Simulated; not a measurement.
# Ba4As2, LDA: a self-consistent calculation at fixed positions

Program: an electronic-structure code (development build), plane waves with its own PAW datasets. The cell matches entry 9008352 of the Crystallography Open Database, at 1.014 times its volume per atom.

## Input

Lengths are in Å, energies in eV and positions fractional. Keys for the starting density, mixing and convergence are left out.

```yaml
crystal:
  lattice:
    - [-2.57678844, 2.57678844, 8.71989227]
    - [2.57678844, -2.57678844, 8.71989227]
    - [2.57678844, 2.57678844, -8.71989227]
  atoms:
    - { symbol: Ba, position: [0.5, 0.0, 0.5] }
    - { symbol: Ba, position: [0.0, 0.5, 0.5] }
    - { symbol: Ba, position: [0.325, 0.325, 0.0] }
    - { symbol: Ba, position: [0.675, 0.675, 0.0] }
    - { symbol: As, position: [0.136, 0.136, 0.0] }
    - { symbol: As, position: [0.864, 0.864, 0.0] }
kpoints:
  mp_grid: { grid: [4, 4, 5], shift: [0.0, 0.0, 0.0] }
magnetization:
  spin_polarized: false
scf:
  occupations: { method: fermi_dirac, width: 0.0231 }
  lower_state_search: "off"
hamiltonian:
  pseudopotentials: { kind: paw }
  xc: lda
basis:
  ecutwfc: 420
```

## Result

- Free energy: -32670.7901 eV per cell, -5445.1317 eV per atom (its zero depends on the PAW datasets)
- Energy extrapolated to zero smearing: -32670.7860 eV per cell
- Valence electrons: 70
- k-points at the start of the run: 27
- Spin: not polarised

Electrons near each atom are the smooth valence density's integral over a sphere (radii in Å: Ba 1.40, As 1.40). The spheres may overlap, only waves up to 11 Å⁻¹ are summed, and the values aren't ionic charges.

| Atom | Electrons |
|---|---|
| Ba 1 | 7.40 |
| Ba 2 | 7.40 |
| Ba 3 | 7.33 |
| Ba 4 | 7.33 |
| As 5 | 13.95 |
| As 6 | 13.95 |

Long-wave Fourier components of the smooth valence density, as its integral over the cell times exp(-iG·r), in electrons:

| h k l | d, Å | Re | Im |
|---|---|---|---|
| 1 1 -1 | 8.720 | 3.22 | 0.00 |
| 0 1 0 | 4.942 | 11.1 | 0.00 |
| 0 1 -1 | 4.942 | 11.1 | 0.00 |
| 1 0 0 | 4.942 | 11.1 | 0.00 |
| 1 0 -1 | 4.942 | 11.1 | 0.00 |
| 2 2 -2 | 4.360 | -15.9 | 0.00 |
| 1 2 -2 | 3.856 | -9.99 | 0.00 |
| 1 2 -1 | 3.856 | -9.99 | 0.00 |
| 2 1 -2 | 3.856 | -9.99 | 0.00 |
| 2 1 -1 | 3.856 | -9.99 | 0.00 |
| 0 0 1 | 3.644 | 22.9 | 0.00 |
| 1 -1 0 | 3.644 | 22.9 | 0.00 |
| 0 2 -1 | 3.362 | -16.0 | 0.00 |
| 1 1 0 | 3.362 | -16.0 | 0.00 |

This state isn't known to be the ground state.
